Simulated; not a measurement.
# EuO, a composed functional: a self-consistent calculation at fixed positions

Program: an electronic-structure code (development build), plane waves with its own PAW datasets. The cell matches entry 9008633 of the Crystallography Open Database, at 1.038 times its volume per atom.

## Input

Lengths are in Å, energies in eV and positions fractional. Keys for the starting density, mixing and convergence are left out.

```yaml
crystal:
  lattice:
    - [0.0, 2.604045, 2.604045]
    - [2.604045, 0.0, 2.604045]
    - [2.604045, 2.604045, 0.0]
  atoms:
    - { symbol: Eu, position: [0.0, 0.0, 0.0], spin: 7.0 }
    - { symbol: O, position: [0.5, 0.5, 0.5] }
kpoints:
  mp_grid: { grid: [6, 6, 6], shift: [0, 0, 0] }
magnetization:
  spin_polarized: true
scf:
  occupations: { method: gaussian, width: 0.0824 }
hamiltonian:
  pseudopotentials: { kind: paw }
  xc: { exchange: pbe, correlation: pbe, exx: { coeff: 0.174 } }
basis:
  ecutwfc: 420
```

## Result

- Free energy: -9337.2145 eV per cell, -4668.6073 eV per atom (its zero depends on the PAW datasets)
- Energy extrapolated to zero smearing: -9337.2145 eV per cell
- Valence electrons: 23
- k-points at the start of the run: 16
- Spin: collinear
- Total spin moment of the cell: about 7.0 μB

Electrons near each atom are the smooth valence density's integral over a sphere (radii in Å: Eu 1.40, O 0.95). The spheres may overlap, only waves up to 11 Å⁻¹ are summed, and the values aren't ionic charges. The spin moments are the program's own, from other spheres that don't overlap.

| Atom | Electrons | Spin moment, μB |
|---|---|---|
| Eu 1 | 14.89 | 6.76 |
| O 2 | 5.62 | -0.08 |

Long-wave Fourier components of the smooth valence density, as its integral over the cell times exp(-iG·r), in electrons:

| h k l | d, Å | Re | Im |
|---|---|---|---|
| 0 0 1 | 3.007 | 5.26 | 0.00 |
| 0 1 0 | 3.007 | 5.26 | 0.00 |
| 1 0 0 | 3.007 | 5.26 | 0.00 |
| 1 1 1 | 3.007 | 5.26 | 0.00 |
| 0 1 1 | 2.604 | 12.7 | 0.00 |
| 1 0 1 | 2.604 | 12.7 | 0.00 |
| 1 1 0 | 2.604 | 12.7 | 0.00 |
| 0 1 -1 | 1.841 | 7.84 | 0.00 |
| 1 0 -1 | 1.841 | 7.84 | 0.00 |
| 1 1 2 | 1.841 | 7.84 | 0.00 |
| 1 2 1 | 1.841 | 7.84 | 0.00 |
| 1 -1 0 | 1.841 | 7.84 | 0.00 |
| 2 1 1 | 1.841 | 7.84 | 0.00 |
| 0 1 2 | 1.570 | 1.83 | 0.00 |

This state isn't known to be the ground state.
